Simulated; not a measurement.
# CCl4, r2SCAN: a self-consistent calculation at fixed positions

Program: an electronic-structure code (development build), plane waves with its own PAW datasets. The system is an isolated atom, molecule or cluster in a periodic box.

## Input

Lengths are in Å, energies in eV and positions fractional. Keys for the starting density, mixing and convergence are left out.

```yaml
crystal:
  lattice:
    - [14.268539, 0.0, 0.0]
    - [0.0, 14.571629, 0.0]
    - [0.0, 0.0, 14.424833]
  atoms:
    - { symbol: C, position: [0.48277537, 0.480550065, 0.477181186] }
    - { symbol: Cl, position: [0.432445844, 0.592763674, 0.48875973] }
    - { symbol: Cl, position: [0.58411322, 0.49441409, 0.411380623] }
    - { symbol: Cl, position: [0.502903157, 0.43752866, 0.588619377] }
    - { symbol: Cl, position: [0.41588678, 0.407236326, 0.420768095] }
kpoints:
  mp_grid: { grid: [1, 1, 1], shift: [0.0, 0.0, 0.0] }
magnetization:
  spin_polarized: false
scf:
  occupations: { method: cold, width: 0.1708 }
  lower_state_search: "off"
hamiltonian:
  pseudopotentials: { kind: paw }
  xc: r2scan
basis:
  ecutwfc: 500
```

## Result

- Free energy: -4586.5148 eV per cell, -917.3030 eV per atom (its zero depends on the PAW datasets)
- Energy extrapolated to zero smearing: -4586.5148 eV per cell
- Valence electrons: 32
- k-points at the start of the run: 1
- Spin: not polarised

Electrons near each atom are the smooth valence density's integral over a sphere (radii in Å: C 1.06, Cl 1.28). The spheres may overlap, only waves up to 11 Å⁻¹ are summed, and the values aren't ionic charges.

| Atom | Electrons |
|---|---|
| C 1 | 4.40 |
| Cl 2 | 6.33 |
| Cl 3 | 6.40 |
| Cl 4 | 6.38 |
| Cl 5 | 6.53 |

Long-wave Fourier components of the smooth valence density, as its integral over the cell times exp(-iG·r), in electrons:

| h k l | d, Å | Re | Im |
|---|---|---|---|
| 0 1 0 | 14.572 | -28.2 | -3.27 |
| 0 0 1 | 14.425 | -28.1 | -4.25 |
| 1 0 0 | 14.268 | -28.5 | -3.07 |
| 0 1 1 | 10.251 | 24.4 | 6.12 |
| 0 1 -1 | 10.251 | 25.1 | -1.45 |
| 1 1 0 | 10.195 | 25.0 | 4.98 |
| 1 -1 0 | 10.195 | 25.4 | -0.94 |
| 1 0 1 | 10.144 | 24.9 | 6.26 |
| 1 0 -1 | 10.144 | 25.2 | -0.12 |
| 1 1 1 | 8.325 | -22.1 | -6.40 |
| 1 1 -1 | 8.325 | -22.0 | -2.08 |
| 1 -1 1 | 8.325 | -22.3 | -3.51 |
| 1 -1 -1 | 8.325 | -21.8 | 3.55 |
| 0 2 0 | 7.286 | 18.9 | 5.58 |

This state isn't known to be the ground state.
